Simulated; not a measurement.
# Sb4Ni2S8, PBE: a self-consistent calculation at fixed positions

Program: an electronic-structure code (development build), plane waves with its own PAW datasets. The cell is a known structure type with other elements put in, then strained and with its atoms displaced. It was generated, and needn't be a real material.

## Input

Lengths are in Å, energies in eV and positions fractional. Keys for the starting density, mixing and convergence are left out.

```yaml
crystal:
  lattice:
    - [0.051271, 5.493551, 5.417156]
    - [5.419467, 0.135916, 5.332511]
    - [5.417819, 5.407258, 0.137564]
  atoms:
    - { symbol: Sb, position: [0.624546, 0.619282, 0.626928] }
    - { symbol: Sb, position: [0.111479, 0.625113, 0.627176] }
    - { symbol: Sb, position: [0.62256, 0.621769, 0.131411] }
    - { symbol: Sb, position: [0.611815, 0.126703, 0.638085] }
    - { symbol: Ni, position: [0.015531, 0.999096, 0.99291] }
    - { symbol: Ni, position: [0.25274, 0.260696, 0.241961] }
    - { symbol: S, position: [0.383638, 0.373959, 0.392587] }
    - { symbol: S, position: [0.4085, 0.867256, 0.859633] }
    - { symbol: S, position: [0.39186, 0.379545, 0.84236] }
    - { symbol: S, position: [0.863943, 0.393489, 0.87176] }
    - { symbol: S, position: [0.831126, 0.388826, 0.383763] }
    - { symbol: S, position: [0.870803, 0.867026, 0.868673] }
    - { symbol: S, position: [0.366261, 0.851714, 0.392736] }
    - { symbol: S, position: [0.855209, 0.871497, 0.40993] }
kpoints:
  mp_grid: { grid: [3, 3, 3], shift: [0.0, 0.0, 0.5] }
magnetization:
  spin_polarized: false
scf:
  occupations: { method: fermi_dirac }
  lower_state_search: "off"
hamiltonian:
  pseudopotentials: { kind: paw }
  xc: pbe
basis:
  ecutwfc: 420
```

## Result

- Free energy: -44832.7221 eV per cell, -3202.3373 eV per atom (its zero depends on the PAW datasets)
- Energy extrapolated to zero smearing: -44832.4484 eV per cell
- Valence electrons: 144
- k-points at the start of the run: 14
- Spin: not polarised

Electrons near each atom are the smooth valence density's integral over a sphere (radii in Å: Sb 1.40, Ni 1.38, S 1.32). The spheres may overlap, only waves up to 11 Å⁻¹ are summed, and the values aren't ionic charges.

| Atom | Electrons |
|---|---|
| Sb 1 | 13.12 |
| Sb 2 | 13.11 |
| Sb 3 | 13.11 |
| Sb 4 | 13.19 |
| Ni 5 | 17.19 |
| Ni 6 | 17.14 |
| S 7 | 5.38 |
| S 8 | 5.43 |
| S 9 | 5.44 |
| S 10 | 5.39 |
| S 11 | 5.42 |
| S 12 | 5.33 |
| S 13 | 5.35 |
| S 14 | 5.38 |

Long-wave Fourier components of the smooth valence density, as its integral over the cell times exp(-iG·r), in electrons:

| h k l | d, Å | Re | Im |
|---|---|---|---|
| 1 1 1 | 6.314 | -3.19 | -5.08 |
| 1 0 0 | 6.235 | -4.82 | 2.41 |
| 0 1 0 | 6.104 | -4.74 | 2.60 |
| 0 0 1 | 6.100 | -2.83 | 5.70 |
| 0 1 1 | 5.393 | 1.14 | 1.04 |
| 1 0 1 | 5.379 | 0.13 | -1.31 |
| 1 1 0 | 5.302 | -0.35 | -0.07 |
| 2 1 1 | 3.857 | 30.4 | -3.46 |
| 1 1 2 | 3.825 | 30.3 | 0.92 |
| 1 2 1 | 3.799 | 30.0 | -1.99 |
| 1 -1 0 | 3.791 | 30.2 | -3.95 |
| 1 0 -1 | 3.763 | 30.2 | -2.14 |
| 0 1 -1 | 3.700 | 29.8 | -3.32 |
| 2 1 2 | 3.289 | 27.2 | -27.2 |

This state isn't known to be the ground state.
